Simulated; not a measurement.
# Ba2NiMoF6, PBE +U: a self-consistent calculation at fixed positions

Program: an electronic-structure code (development build), plane waves with its own PAW datasets. The cell is disordered. It was generated, and needn't be a real material.

## Input

Lengths are in Å, energies in eV and positions fractional. Keys for the starting density, mixing and convergence are left out.

```yaml
crystal:
  lattice:
    - [5.376614, -0.153681, 0.025354]
    - [-0.793069, 5.59547, 0.188667]
    - [0.559606, -0.151817, 5.090094]
  atoms:
    - { symbol: Ba, position: [0.006571, 0.482827, 0.969154], spin: 0.0 }
    - { symbol: Ba, position: [0.437197, 0.052105, 0.030114], spin: 0.0 }
    - { symbol: Ni, position: [0.108259, 0.249895, 0.456147], spin: 2.0 }
    - { symbol: Mo, position: [0.725716, 0.770005, 0.594252], spin: -2.0 }
    - { symbol: F, position: [0.663844, 0.292347, 0.473614], spin: 0.0 }
    - { symbol: F, position: [0.345364, 0.637451, 0.282879], spin: 0.0 }
    - { symbol: F, position: [0.367677, 0.524959, 0.569181], spin: 0.0 }
    - { symbol: F, position: [0.005899, 0.85597, 0.260773], spin: 0.0 }
    - { symbol: F, position: [0.216533, 0.830589, 0.469112], spin: 0.0 }
    - { symbol: F, position: [0.087486, 0.975933, 0.711201], spin: 0.0 }
kpoints:
  mp_grid: { grid: [4, 3, 4], shift: [0.0, 0.5, 0.0] }
magnetization:
  spin_polarized: true
scf:
  occupations: { method: fermi_dirac, width: 0.036 }
  lower_state_search: "off"
hamiltonian:
  pseudopotentials: { kind: paw }
  xc: pbe
  hubbard:
    projectors: all-electron-ortho-atomic
    sites: [{ species: Ni, l: d, u_eff: 6.53 }]
basis:
  ecutwfc: 420
```

## Result

- Free energy: -27531.5911 eV per cell, -2753.1591 eV per atom (its zero depends on the PAW datasets)
- Energy extrapolated to zero smearing: -27531.5888 eV per cell
- Valence electrons: 94
- k-points at the start of the run: 26
- Spin: collinear
- Total spin moment of the cell: about -4.0 μB

Electrons near each atom are the smooth valence density's integral over a sphere (radii in Å: Ba 1.40, Ni 1.38, Mo 1.40, F 0.96). The spheres may overlap, only waves up to 11 Å⁻¹ are summed, and the values aren't ionic charges. The spin moments are the program's own, from other spheres that don't overlap.

| Atom | Electrons | Spin moment, μB |
|---|---|---|
| Ba 1 | 7.45 | -0.01 |
| Ba 2 | 7.44 | -0.04 |
| Ni 3 | 17.41 | 0.92 |
| Mo 4 | 12.40 | -2.20 |
| F 5 | 6.63 | -0.04 |
| F 6 | 6.79 | -0.21 |
| F 7 | 6.81 | -0.04 |
| F 8 | 6.80 | -0.06 |
| F 9 | 6.84 | -0.45 |
| F 10 | 6.78 | -0.12 |

Eigenvalues of the Hubbard occupation matrices (spin up; spin down):

- Ni 3 3d: 0.97 0.98 0.99 0.99 0.99; 0.04 0.96 0.98 0.99 0.99

Long-wave Fourier components of the smooth valence density, as its integral over the cell times exp(-iG·r), in electrons:

| h k l | d, Å | Re | Im |
|---|---|---|---|
| 0 1 0 | 5.574 | 2.28 | 3.54 |
| 1 0 0 | 5.267 | 13.3 | -16.4 |
| 0 0 1 | 5.089 | -33.7 | -4.25 |
| 1 -1 0 | 4.197 | 11.1 | 5.58 |
| 1 0 1 | 3.889 | -13.8 | 4.20 |
| 0 1 1 | 3.773 | 0.41 | 5.00 |
| 0 1 -1 | 3.743 | 3.66 | 1.31 |
| 1 1 0 | 3.542 | 3.64 | -5.79 |
| 1 0 -1 | 3.467 | 3.31 | 7.38 |
| 1 -1 1 | 3.382 | -16.2 | -4.08 |
| 1 -1 -1 | 3.110 | -18.5 | -17.2 |
| 1 1 1 | 3.026 | -6.31 | 0.88 |
| 1 1 -1 | 2.802 | -10.4 | 12.6 |
| 0 2 0 | 2.787 | -14.3 | 7.58 |

This state isn't known to be the ground state.
